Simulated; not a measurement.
# Ta2Rh6, PBE: a self-consistent calculation at fixed positions

Program: an electronic-structure code (development build), plane waves with its own PAW datasets. The cell is a known structure type with other elements put in, then strained and with its atoms displaced. It was generated, and needn't be a real material.

## Input

Lengths are in Å, energies in eV and positions fractional. Keys for the starting density, mixing and convergence are left out.

```yaml
crystal:
  lattice:
    - [5.347434, -0.10304, -0.021667]
    - [-2.762952, 4.867796, -0.064634]
    - [-0.017284, -0.069516, 4.403718]
  atoms:
    - { symbol: Ta, position: [0.347907, 0.661121, 0.250925] }
    - { symbol: Ta, position: [0.686925, 0.363338, 0.739414] }
    - { symbol: Rh, position: [0.818805, 0.661908, 0.270863] }
    - { symbol: Rh, position: [0.162073, 0.841954, 0.721363] }
    - { symbol: Rh, position: [0.358207, 0.183615, 0.233821] }
    - { symbol: Rh, position: [0.165908, 0.327123, 0.749027] }
    - { symbol: Rh, position: [0.842435, 0.157512, 0.23611] }
    - { symbol: Rh, position: [0.671924, 0.823951, 0.75575] }
kpoints:
  mp_grid: { grid: [4, 4, 4], shift: [0.0, 0.5, 0.0] }
magnetization:
  spin_polarized: false
scf:
  occupations: { method: fermi_dirac }
  lower_state_search: "off"
hamiltonian:
  pseudopotentials: { kind: paw }
  xc: pbe
basis:
  ecutwfc: 420
```

## Result

- Free energy: -58285.4270 eV per cell, -7285.6784 eV per atom (its zero depends on the PAW datasets)
- Energy extrapolated to zero smearing: -58285.3287 eV per cell
- Valence electrons: 128
- k-points at the start of the run: 32
- Spin: not polarised

Electrons near each atom are the smooth valence density's integral over a sphere (radii in Å: Ta 1.40, Rh 1.40). The spheres may overlap, only waves up to 11 Å⁻¹ are summed, and the values aren't ionic charges.

| Atom | Electrons |
|---|---|
| Ta 1 | 11.42 |
| Ta 2 | 11.47 |
| Rh 3 | 16.76 |
| Rh 4 | 16.58 |
| Rh 5 | 16.61 |
| Rh 6 | 16.61 |
| Rh 7 | 16.57 |
| Rh 8 | 16.67 |

Long-wave Fourier components of the smooth valence density, as its integral over the cell times exp(-iG·r), in electrons:

| h k l | d, Å | Re | Im |
|---|---|---|---|
| 0 1 0 | 4.812 | 1.92 | 0.14 |
| 1 -1 0 | 4.750 | 10.0 | -0.38 |
| 1 0 0 | 4.599 | 3.24 | 2.85 |
| 0 0 1 | 4.402 | -1.91 | -0.01 |
| 0 1 -1 | 3.300 | 9.63 | -4.30 |
| 1 -1 1 | 3.241 | -4.32 | 4.14 |
| 1 0 -1 | 3.217 | -9.76 | -3.47 |
| 1 -1 -1 | 3.216 | 5.55 | 3.13 |
| 0 1 1 | 3.198 | -7.09 | -3.95 |
| 1 0 1 | 3.144 | 5.98 | 4.06 |
| 1 -2 0 | 2.798 | -8.22 | 0.35 |
| 1 1 0 | 2.705 | -7.89 | -1.70 |
| 2 -1 0 | 2.672 | -7.73 | 3.32 |
| 0 2 0 | 2.406 | -29.2 | 0.32 |

This state isn't known to be the ground state.
